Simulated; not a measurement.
# SrPdSn3O6CdV2, r2SCAN: a self-consistent calculation at fixed positions

Program: an electronic-structure code (development build), plane waves with its own PAW datasets. The cell is a stack of two films. It was generated, and needn't be a real material.

## Input

Lengths are in Å, energies in eV and positions fractional. Keys for the starting density, mixing and convergence are left out.

```yaml
crystal:
  lattice:
    - [6.97621, 0.038851, 0.070444]
    - [1.778638, -4.588781, 0.087055]
    - [0.088428, -0.127826, 8.294424]
  atoms:
    - { symbol: Sr, position: [0.09099, 0.262145, 0.228885] }
    - { symbol: Pd, position: [0.700934, 0.946855, 0.052883] }
    - { symbol: Sn, position: [0.530553, 0.52921, 0.104104] }
    - { symbol: Sn, position: [0.676646, 0.96466, 0.357854] }
    - { symbol: Sn, position: [0.404366, 0.5959, 0.435078] }
    - { symbol: O, position: [0.805339, 0.988724, 0.866077] }
    - { symbol: O, position: [0.635065, 0.943692, 0.624152] }
    - { symbol: Cd, position: [0.226661, 0.460876, 0.744118] }
    - { symbol: V, position: [0.612073, 0.770791, 0.817804] }
    - { symbol: V, position: [0.85162, 0.143205, 0.674135] }
    - { symbol: O, position: [0.376137, 0.041224, 0.88343] }
    - { symbol: O, position: [0.0744, 0.895023, 0.604409] }
    - { symbol: O, position: [0.540324, 0.493172, 0.755549] }
    - { symbol: O, position: [0.908338, 0.429786, 0.747753] }
kpoints:
  mp_grid: { grid: [3, 4, 2], shift: [0.0, 0.0, 0.5] }
magnetization:
  spin_polarized: false
scf:
  occupations: { method: cold, width: 0.0877 }
  lower_state_search: "off"
hamiltonian:
  pseudopotentials: { kind: paw }
  xc: r2scan
basis:
  ecutwfc: 500
```

## Result

- Free energy: -46170.4512 eV per cell, -3297.8894 eV per atom (its zero depends on the PAW datasets)
- Energy extrapolated to zero smearing: -46170.4519 eV per cell
- Valence electrons: 152
- k-points at the start of the run: 12
- Spin: not polarised

Electrons near each atom are the smooth valence density's integral over a sphere (radii in Å: Sr 1.40, Pd 1.40, Sn 1.40, O 0.95, Cd 1.40, V 1.40). The spheres may overlap, only waves up to 11 Å⁻¹ are summed, and the values aren't ionic charges.

| Atom | Electrons |
|---|---|
| Sr 1 | 7.90 |
| Pd 2 | 18.10 |
| Sn 3 | 12.28 |
| Sn 4 | 12.25 |
| Sn 5 | 12.18 |
| O 6 | 5.92 |
| O 7 | 5.71 |
| Cd 8 | 18.61 |
| V 9 | 13.90 |
| V 10 | 13.77 |
| O 11 | 5.64 |
| O 12 | 5.69 |
| O 13 | 5.74 |
| O 14 | 5.72 |

Long-wave Fourier components of the smooth valence density, as its integral over the cell times exp(-iG·r), in electrons:

| h k l | d, Å | Re | Im |
|---|---|---|---|
| 0 0 1 | 8.290 | 5.81 | 30.9 |
| 1 0 0 | 6.519 | -26.6 | 23.9 |
| 1 0 1 | 5.145 | -6.84 | 23.0 |
| 1 0 -1 | 5.103 | -13.9 | 4.50 |
| 1 1 0 | 4.608 | -2.75 | 20.0 |
| 0 1 0 | 4.597 | 5.92 | 8.54 |
| 0 0 2 | 4.145 | -24.6 | -4.33 |
| 1 1 1 | 4.091 | -21.3 | -4.62 |
| 0 1 1 | 4.073 | 7.16 | -6.06 |
| 0 1 -1 | 3.969 | 2.31 | 9.05 |
| 1 1 -1 | 3.966 | -11.5 | -0.34 |
| 1 0 2 | 3.511 | -8.52 | -3.70 |
| 1 0 -2 | 3.485 | -18.8 | 21.3 |
| 2 1 0 | 3.263 | -5.21 | -6.43 |

This state isn't known to be the ground state.
